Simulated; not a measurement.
# Se8Y4K2Cu2, a composed functional: a self-consistent calculation at fixed positions

Program: an electronic-structure code (development build), plane waves with its own PAW datasets. The cell is a slab in vacuum. It was generated, and needn't be a real material.

## Input

Lengths are in Å, energies in eV and positions fractional. Keys for the starting density, mixing and convergence are left out.

```yaml
crystal:
  lattice:
    - [4.169906, 0.0, 0.0]
    - [-2.015067, 7.024014, 0.0]
    - [0.0, 0.0, 30.18876889]
  atoms:
    - { symbol: Se, position: [0.810269, 0.540094, 0.69864698] }
    - { symbol: Se, position: [0.229012, 0.537261, 0.46310965] }
    - { symbol: Se, position: [0.335705, 0.571382, 0.34356355] }
    - { symbol: Se, position: [0.770206, 0.498921, 0.56900463] }
    - { symbol: "Y", position: [0.575107, 0.255551, 0.48155461] }
    - { symbol: "Y", position: [0.449145, 0.728355, 0.71843834] }
    - { symbol: "Y", position: [0.454534, 0.773135, 0.53610625] }
    - { symbol: "Y", position: [0.576568, 0.287702, 0.30490876] }
    - { symbol: Se, position: [0.027741, 0.036372, 0.51412028] }
    - { symbol: Se, position: [0.949844, 0.975687, 0.28156166] }
    - { symbol: K, position: [0.894554, 0.74437, 0.38933415] }
    - { symbol: K, position: [0.177635, 0.243564, 0.63018083] }
    - { symbol: Se, position: [0.600978, 0.16551, 0.39851894] }
    - { symbol: Se, position: [0.507639, 0.878431, 0.63883537] }
    - { symbol: Cu, position: [0.214488, 0.355627, 0.39888976] }
    - { symbol: Cu, position: [0.918382, 0.728557, 0.62638076] }
kpoints:
  mp_grid: { grid: [5, 3, 1], shift: [0.0, 0.5, 0.0] }
magnetization:
  spin_polarized: false
scf:
  occupations: { method: fermi_dirac, width: 0.0228 }
  lower_state_search: "off"
hamiltonian:
  pseudopotentials: { kind: paw }
  xc: { exchange: r2scan, correlation: pbesol }
efield:
  axis: 3
  dipole_correction: true
basis:
  ecutwfc: 500
```

## Result

- Free energy: -75722.8339 eV per cell, -4732.6771 eV per atom (its zero depends on the PAW datasets)
- Energy extrapolated to zero smearing: -75722.8258 eV per cell
- Valence electrons: 228
- k-points at the start of the run: 8
- Spin: not polarised

Electrons near each atom are the smooth valence density's integral over a sphere (radii in Å: Se 1.40, Y 1.40, K 1.40, Cu 1.40). The spheres may overlap, only waves up to 11 Å⁻¹ are summed, and the values aren't ionic charges.

| Atom | Electrons |
|---|---|
| Se 1 | 15.35 |
| Se 2 | 15.25 |
| Se 3 | 15.24 |
| Se 4 | 15.16 |
| Y 5 | 8.90 |
| Y 6 | 9.01 |
| Y 7 | 8.71 |
| Y 8 | 8.59 |
| Se 9 | 15.28 |
| Se 10 | 14.84 |
| K 11 | 7.94 |
| K 12 | 7.83 |
| Se 13 | 15.24 |
| Se 14 | 15.30 |
| Cu 15 | 18.81 |
| Cu 16 | 18.71 |

Long-wave Fourier components of the smooth valence density, as its integral over the cell times exp(-iG·r), in electrons:

| h k l | d, Å | Re | Im |
|---|---|---|---|
| 0 0 1 | 30.189 | -155 | -1.99 |
| 0 0 2 | 15.094 | 16.6 | 2.47 |
| 0 0 3 | 10.063 | 51.4 | -3.66 |
| 0 0 4 | 7.547 | -27.9 | 7.48 |
| 0 1 0 | 7.024 | -25.4 | 13.7 |
| 0 1 1 | 6.841 | -20.6 | -10.4 |
| 0 1 -1 | 6.841 | 60.5 | 6.97 |
| 0 1 2 | 6.368 | 41.1 | -27.2 |
| 0 1 -2 | 6.368 | -50.7 | -8.89 |
| 0 0 5 | 6.038 | -6.51 | -9.12 |
| 0 1 3 | 5.760 | -35.1 | 49.8 |
| 0 1 -3 | 5.760 | 11.4 | -8.66 |
| 0 1 4 | 5.142 | 20.7 | -19.9 |
| 0 1 -4 | 5.142 | 12.7 | 8.79 |

This state isn't known to be the ground state.
